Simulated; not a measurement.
# F6NiPd, LDA: a self-consistent calculation at fixed positions

Program: an electronic-structure code (development build), plane waves with its own PAW datasets. The cell is a known structure type with other elements put in, at an estimated volume. It was generated, and needn't be a real material.

## Input

Lengths are in Å, energies in eV and positions fractional. Keys for the starting density, mixing and convergence are left out.

```yaml
crystal:
  lattice:
    - [2.42739355, 4.20436295, 0.0]
    - [-2.42739355, 4.20436295, 0.0]
    - [0.0, -2.80290864, 4.38035392]
  atoms:
    - { symbol: F, position: [0.244, 0.624, 0.775] }
    - { symbol: F, position: [0.907, 0.244, 0.775] }
    - { symbol: F, position: [0.624, 0.907, 0.775] }
    - { symbol: F, position: [0.756, 0.376, 0.225] }
    - { symbol: F, position: [0.093, 0.756, 0.225] }
    - { symbol: F, position: [0.376, 0.093, 0.225] }
    - { symbol: Ni, position: [0.5, 0.5, 0.5], spin: 2.0 }
    - { symbol: Pd, position: [0.0, 0.0, 0.0], spin: 1.0 }
kpoints:
  mp_grid: { grid: [5, 5, 4], shift: [0.0, 0.0, 0.5] }
magnetization:
  spin_polarized: true
scf:
  occupations: { method: fermi_dirac }
hamiltonian:
  pseudopotentials: { kind: paw }
  xc: lda
basis:
  ecutwfc: 420
```

## Result

- Free energy: -17373.9462 eV per cell, -2171.7433 eV per atom (its zero depends on the PAW datasets)
- Energy extrapolated to zero smearing: -17373.9388 eV per cell
- Valence electrons: 78
- k-points at the start of the run: 50
- Spin: collinear
- Total spin moment of the cell: about 2.0 μB

Electrons near each atom are the smooth valence density's integral over a sphere (radii in Å: F 0.96, Ni 1.38, Pd 1.40). The spheres may overlap, only waves up to 11 Å⁻¹ are summed, and the values aren't ionic charges. The spin moments are the program's own, from other spheres that don't overlap.

| Atom | Electrons | Spin moment, μB |
|---|---|---|
| F 1 | 6.76 | 0.05 |
| F 2 | 6.76 | 0.05 |
| F 3 | 6.76 | 0.05 |
| F 4 | 6.76 | 0.05 |
| F 5 | 6.76 | 0.05 |
| F 6 | 6.76 | 0.05 |
| Ni 7 | 17.57 | 1.57 |
| Pd 8 | 19.57 | 0.05 |

Long-wave Fourier components of the smooth valence density, as its integral over the cell times exp(-iG·r), in electrons:

| h k l | d, Å | Re | Im |
|---|---|---|---|
| 0 0 1 | 4.380 | 4.61 | 0.00 |
| 0 1 0 | 4.004 | 0.52 | 0.00 |
| 1 0 0 | 4.004 | 0.52 | 0.00 |
| 1 1 -1 | 4.004 | 0.52 | 0.00 |
| 0 1 -1 | 3.541 | 30.1 | 0.00 |
| 1 0 -1 | 3.541 | 30.1 | 0.00 |
| 1 1 0 | 3.541 | 30.1 | 0.00 |
| 0 1 1 | 2.589 | 20.1 | 0.00 |
| 1 0 1 | 2.589 | 20.1 | 0.00 |
| 1 1 -2 | 2.589 | 20.1 | 0.00 |
| 1 -1 0 | 2.427 | 7.67 | 0.00 |
| 1 2 -1 | 2.427 | 7.67 | 0.00 |
| 2 1 -1 | 2.427 | 7.67 | 0.00 |
| 0 1 -2 | 2.229 | -3.55 | 0.00 |

This state isn't known to be the ground state.
